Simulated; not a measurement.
# NdPb3, PBE: a self-consistent calculation at fixed positions

Program: an electronic-structure code (development build), plane waves with its own PAW datasets. The cell is strained, with displaced atoms. It was generated, and needn't be a real material.

## Input

Lengths are in Å, energies in eV and positions fractional. Keys for the starting density, mixing and convergence are left out.

```yaml
crystal:
  lattice:
    - [4.881286, -0.082608, 0.080332]
    - [-0.082608, 4.931002, 0.034937]
    - [0.080332, 0.034937, 4.954211]
  atoms:
    - { symbol: Nd, position: [0.986703, 0.995528, 0.991518] }
    - { symbol: Pb, position: [0.000212, 0.484707, 0.493897] }
    - { symbol: Pb, position: [0.495175, 0.010083, 0.492638] }
    - { symbol: Pb, position: [0.513637, 0.486021, 0.006454] }
kpoints:
  mp_grid: { grid: [4, 4, 4], shift: [0.0, 0.0, 0.5] }
magnetization:
  spin_polarized: false
scf:
  occupations: { method: fermi_dirac }
  lower_state_search: "off"
hamiltonian:
  pseudopotentials: { kind: paw }
  xc: pbe
basis:
  ecutwfc: 420
```

## Result

- Free energy: -43050.1977 eV per cell, -10762.5494 eV per atom (its zero depends on the PAW datasets)
- Energy extrapolated to zero smearing: -43049.8938 eV per cell
- Valence electrons: 56
- k-points at the start of the run: 32
- Spin: not polarised

Electrons near each atom are the smooth valence density's integral over a sphere (radii in Å: Nd 1.40, Pb 1.40). The spheres may overlap, only waves up to 11 Å⁻¹ are summed, and the values aren't ionic charges.

| Atom | Electrons |
|---|---|
| Nd 1 | 11.52 |
| Pb 2 | 12.04 |
| Pb 3 | 12.04 |
| Pb 4 | 12.05 |

Long-wave Fourier components of the smooth valence density, as the integral over the cell of the density times exp(-iG·r), in electrons:

| h k l | d, Å | Re | Im |
|---|---|---|---|
| 0 0 1 | 4.952 | -0.64 | -0.81 |
| 0 1 0 | 4.928 | -0.57 | -2.38 |
| 1 0 0 | 4.877 | -0.64 | 1.43 |
| 1 0 1 | 3.534 | -0.95 | 2.52 |
| 1 -1 0 | 3.527 | -0.99 | -1.01 |
| 0 1 1 | 3.520 | -1.03 | 1.52 |
| 0 1 -1 | 3.467 | -0.86 | 0.13 |
| 1 0 -1 | 3.419 | -0.98 | 0.83 |
| 1 1 0 | 3.409 | -0.99 | 0.33 |
| 1 -1 1 | 2.891 | 27.5 | -0.26 |
| 1 -1 -1 | 2.855 | 27.2 | -1.54 |
| 1 1 1 | 2.853 | 27.2 | 1.77 |
| 1 1 -1 | 2.765 | 26.2 | 0.48 |
| 0 0 2 | 2.476 | 22.6 | 1.03 |

This state isn't known to be the ground state. Spin polarisation was switched off, and a magnetic state may lie much lower.
